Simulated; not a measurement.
# Bi2O2Br2, a composed functional: a self-consistent calculation at fixed positions

Program: an electronic-structure code (development build), plane waves with its own PAW datasets. The cell is strained, with displaced atoms. It was generated, and needn't be a real material.

## Input

Lengths are in Å, energies in eV and positions fractional. Keys for the starting density, mixing and convergence are left out.

```yaml
crystal:
  lattice:
    - [3.941468, 0.003101, 0.00025]
    - [0.003101, 3.897165, -0.018048]
    - [0.000517, -0.037339, 8.021815]
  atoms:
    - { symbol: Bi, position: [0.95566, 0.553396, 0.166145] }
    - { symbol: Bi, position: [0.485104, 0.001646, 0.846814] }
    - { symbol: O, position: [0.977713, 0.00536, 0.032484] }
    - { symbol: O, position: [0.50979, 0.457338, 0.034471] }
    - { symbol: Br, position: [0.048966, 0.536602, 0.623963] }
    - { symbol: Br, position: [0.50269, 0.044556, 0.341229] }
kpoints:
  mp_grid: { grid: [3, 3, 2], shift: [0, 0, 0] }
magnetization:
  spin_polarized: false
scf:
  occupations: { method: fermi_dirac, width: 0.1429 }
hamiltonian:
  pseudopotentials: { kind: paw }
  xc:
    exchange: pbe
    correlation: pbe
    exx: [{ coeff: 0.344, omega: 0.539 }, { coeff: 0.087 }]
total_charge: -1
basis:
  ecutwfc: 420
```

## Result

The hybrid ran on the mesh above. Its free energy and density were then corrected to a 5×5×3 mesh, by adding the change that a PBE run showed between the two meshes.

- Free energy: -31495.7210 eV per cell, -5249.2868 eV per atom (its zero depends on the PAW datasets)
- Valence electrons: 57
- k-points at the start of the run: 10
- Spin: not polarised

Electrons near each atom are the smooth valence density's integral over a sphere (radii in Å: Bi 1.40, O 0.95, Br 1.40). The spheres may overlap, only waves up to 11 Å⁻¹ are summed, and the values aren't ionic charges.

| Atom | Electrons |
|---|---|
| Bi 1 | 12.92 |
| Bi 2 | 12.63 |
| O 3 | 5.75 |
| O 4 | 5.74 |
| Br 5 | 6.14 |
| Br 6 | 6.23 |

Long-wave Fourier components of the smooth valence density, as its integral over the cell times exp(-iG·r), in electrons:

| h k l | d, Å | Re | Im |
|---|---|---|---|
| 0 0 1 | 8.022 | 17.9 | -3.88 |
| 0 0 2 | 4.011 | -0.78 | -3.90 |
| 1 0 0 | 3.942 | -0.62 | 1.60 |
| 0 1 0 | 3.897 | 0.70 | 1.39 |
| 1 0 1 | 3.538 | 2.55 | -6.86 |
| 1 0 -1 | 3.537 | -5.21 | 11.8 |
| 0 1 -1 | 3.518 | 0.84 | -9.38 |
| 0 1 1 | 3.493 | 2.54 | 9.28 |
| 1 0 2 | 2.811 | 1.96 | -17.5 |
| 1 0 -2 | 2.811 | -1.84 | 17.5 |
| 0 1 -2 | 2.808 | -2.65 | -19.5 |
| 0 1 2 | 2.782 | 2.83 | 15.3 |
| 1 1 0 | 2.773 | -10.3 | 3.15 |
| 1 -1 0 | 2.769 | -9.59 | -5.93 |

This state isn't known to be the ground state.
